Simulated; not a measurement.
# Ba2Au4Se4Sn, PBE with spin-orbit coupling: a self-consistent calculation at fixed positions

Program: an electronic-structure code (development build), plane waves with its own PAW datasets. The cell is a crystal's, with a point defect. It was generated, and needn't be a real material.

## Input

Lengths are in Å, energies in eV and positions fractional. Keys for the starting density, mixing and convergence are left out.

```yaml
crystal:
  lattice:
    - [0.126935, 6.810312, 0.139185]
    - [6.719615, 0.126935, -0.040037]
    - [3.463336, 3.329354, -6.801299]
  atoms:
    - { symbol: Ba, position: [0.379846, 0.614096, 0.756912] }
    - { symbol: Ba, position: [0.642038, 0.384985, 0.24249] }
    - { symbol: Au, position: [0.000221, 0.506979, 0.498825] }
    - { symbol: Au, position: [0.491224, 0.985968, 0.00598] }
    - { symbol: Au, position: [0.98939, 0.001532, 0.486954] }
    - { symbol: Au, position: [0.008845, 0.005945, 0.993745] }
    - { symbol: Se, position: [0.139729, 0.385469, 0.243576] }
    - { symbol: Se, position: [0.384621, 0.148142, 0.730147] }
    - { symbol: Se, position: [0.869267, 0.622973, 0.761189] }
    - { symbol: Se, position: [0.638808, 0.866883, 0.253393] }
    - { symbol: Sn, position: [0.303088, 0.100801, 0.235879] }
kpoints:
  mp_grid: { grid: [3, 3, 3], shift: [0.5, 0.5, 0.5] }
magnetization:
  noncollinear: true
  spin_orbit: true
scf:
  occupations: { method: fermi_dirac }
hamiltonian:
  pseudopotentials: { kind: paw_fr }
  xc: pbe
basis:
  ecutwfc: 420
```

## Result

- Free energy: -92559.8849 eV per cell, -8414.5350 eV per atom (its zero depends on the PAW datasets)
- Energy extrapolated to zero smearing: -92559.8040 eV per cell
- Valence electrons: 174
- k-points at the start of the run: 14
- Spin: spinor wavefunctions, with every site's spin moment under 0.01 μB

Electrons near each atom are the smooth valence density's integral over a sphere (radii in Å: Ba 1.40, Au 1.40, Se 1.40, Sn 1.40). The spheres may overlap, only waves up to 11 Å⁻¹ are summed, and the values aren't ionic charges.

| Atom | Electrons |
|---|---|
| Ba 1 | 7.32 |
| Ba 2 | 7.38 |
| Au 3 | 17.84 |
| Au 4 | 18.11 |
| Au 5 | 18.22 |
| Au 6 | 17.79 |
| Se 7 | 15.56 |
| Se 8 | 15.11 |
| Se 9 | 15.13 |
| Se 10 | 15.18 |
| Sn 11 | 13.34 |

Long-wave Fourier components of the smooth valence density, as its integral over the cell times exp(-iG·r), in electrons:

| h k l | d, Å | Re | Im |
|---|---|---|---|
| 0 0 1 | 6.846 | 1.33 | -13.9 |
| 1 0 0 | 6.194 | 18.6 | -10.4 |
| 0 1 1 | 6.061 | 17.5 | -10.2 |
| 0 1 0 | 5.999 | 29.2 | -5.95 |
| 1 0 1 | 5.995 | -33.1 | -0.48 |
| 1 1 1 | 4.872 | -6.46 | 3.23 |
| 1 -1 0 | 4.691 | 7.16 | -9.98 |
| 1 1 0 | 4.008 | -48.2 | -3.84 |
| 1 -1 -1 | 3.939 | -30.2 | 2.66 |
| 1 1 2 | 3.933 | 46.8 | 7.39 |
| 1 0 -1 | 3.864 | -23.4 | -3.94 |
| 1 -1 1 | 3.804 | 30.6 | -2.99 |
| 0 1 2 | 3.798 | 23.3 | 5.64 |
| 0 1 -1 | 3.752 | 35.3 | 10.3 |

This state isn't known to be the ground state.
